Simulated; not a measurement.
# Cd8As12I4, a composed functional: a self-consistent calculation at fixed positions

Program: an electronic-structure code (development build), plane waves with its own PAW datasets. The cell is a crystal's, with a point defect. It was generated, and needn't be a real material.

## Input

Lengths are in Å, energies in eV and positions fractional. Keys for the starting density, mixing and convergence are left out.

```yaml
crystal:
  lattice:
    - [8.388636, 9.539262, -0.156308]
    - [4.020547, -4.616835, 0.061098]
    - [1.446877, 0.140049, -7.779068]
  atoms:
    - { symbol: Cd, position: [0.184639, 0.10965, 0.705583] }
    - { symbol: Cd, position: [0.696276, 0.093538, 0.719412] }
    - { symbol: Cd, position: [0.445741, 0.615082, 0.801549] }
    - { symbol: Cd, position: [0.956575, 0.613047, 0.808706] }
    - { symbol: Cd, position: [0.313981, 0.902579, 0.295182] }
    - { symbol: Cd, position: [0.810376, 0.875041, 0.277067] }
    - { symbol: Cd, position: [0.046241, 0.384015, 0.205808] }
    - { symbol: As, position: [0.555176, 0.414096, 0.21795] }
    - { symbol: As, position: [0.083113, 0.083377, 0.042419] }
    - { symbol: Cd, position: [0.590263, 0.077569, 0.043699] }
    - { symbol: As, position: [0.472646, 0.800132, 0.469636] }
    - { symbol: As, position: [0.96275, 0.850098, 0.480391] }
    - { symbol: As, position: [0.419918, 0.931695, 0.959469] }
    - { symbol: As, position: [0.912145, 0.946861, 0.988677] }
    - { symbol: As, position: [0.031898, 0.158776, 0.539071] }
    - { symbol: As, position: [0.559086, 0.179926, 0.505594] }
    - { symbol: As, position: [0.388519, 0.219673, 0.734515] }
    - { symbol: As, position: [0.901109, 0.260483, 0.739217] }
    - { symbol: As, position: [0.110966, 0.794926, 0.24165] }
    - { symbol: As, position: [0.595517, 0.782881, 0.249273] }
    - { symbol: I, position: [0.194294, 0.603181, 0.751402] }
    - { symbol: I, position: [0.690515, 0.64284, 0.749046] }
    - { symbol: I, position: [0.314827, 0.372602, 0.24586] }
    - { symbol: I, position: [0.799367, 0.343314, 0.246969] }
kpoints:
  mp_grid: { grid: [2, 3, 3], shift: [0.0, 0.5, 0.5] }
magnetization:
  spin_polarized: false
scf:
  occupations: { method: fermi_dirac }
  lower_state_search: "off"
hamiltonian:
  pseudopotentials: { kind: paw }
  xc: { exchange: r2scan, correlation: pbesol }
total_charge: 1
basis:
  ecutwfc: 500
```

## Result

- Free energy: -154820.1013 eV per cell, -6450.8376 eV per atom (its zero depends on the PAW datasets)
- Energy extrapolated to zero smearing: -154820.0306 eV per cell
- Valence electrons: 407
- k-points at the start of the run: 10
- Spin: not polarised

Electrons near each atom are the smooth valence density's integral over a sphere (radii in Å: Cd 1.40, As 1.40, I 1.40). The spheres may overlap, only waves up to 11 Å⁻¹ are summed, and the values aren't ionic charges.

| Atom | Electrons |
|---|---|
| Cd 1 | 18.73 |
| Cd 2 | 18.75 |
| Cd 3 | 18.82 |
| Cd 4 | 18.83 |
| Cd 5 | 18.68 |
| Cd 6 | 18.80 |
| Cd 7 | 18.80 |
| As 8 | 14.03 |
| As 9 | 14.36 |
| Cd 10 | 19.03 |
| As 11 | 14.30 |
| As 12 | 14.38 |
| As 13 | 14.23 |
| As 14 | 14.24 |
| As 15 | 14.57 |
| As 16 | 13.99 |
| As 17 | 14.04 |
| As 18 | 14.27 |
| As 19 | 14.16 |
| As 20 | 14.62 |
| I 21 | 15.13 |
| I 22 | 15.13 |
| I 23 | 15.08 |
| I 24 | 15.13 |

Long-wave Fourier components of the smooth valence density, as its integral over the cell times exp(-iG·r), in electrons:

| h k l | d, Å | Re | Im |
|---|---|---|---|
| 1 0 0 | 12.427 | 0.69 | 4.19 |
| 0 0 1 | 7.774 | 6.55 | -1.26 |
| 1 0 1 | 7.127 | 3.57 | 4.73 |
| 2 0 0 | 6.213 | 46.8 | -5.04 |
| 1 0 -1 | 6.159 | -3.15 | 0.37 |
| 0 1 0 | 6.025 | 50.0 | -1.38 |
| 1 -1 0 | 5.770 | -1.33 | 16.1 |
| 2 0 1 | 5.287 | -2.41 | -0.45 |
| 1 1 0 | 5.130 | -2.39 | -2.81 |
| 0 1 1 | 5.062 | 10.9 | -9.31 |
| 1 -1 -1 | 4.722 | -6.80 | 2.88 |
| 2 -1 0 | 4.689 | 14.5 | -13.4 |
| 1 1 1 | 4.655 | -8.26 | 1.65 |
| 1 -1 1 | 4.550 | -11.4 | 3.79 |

This state isn't known to be the ground state.
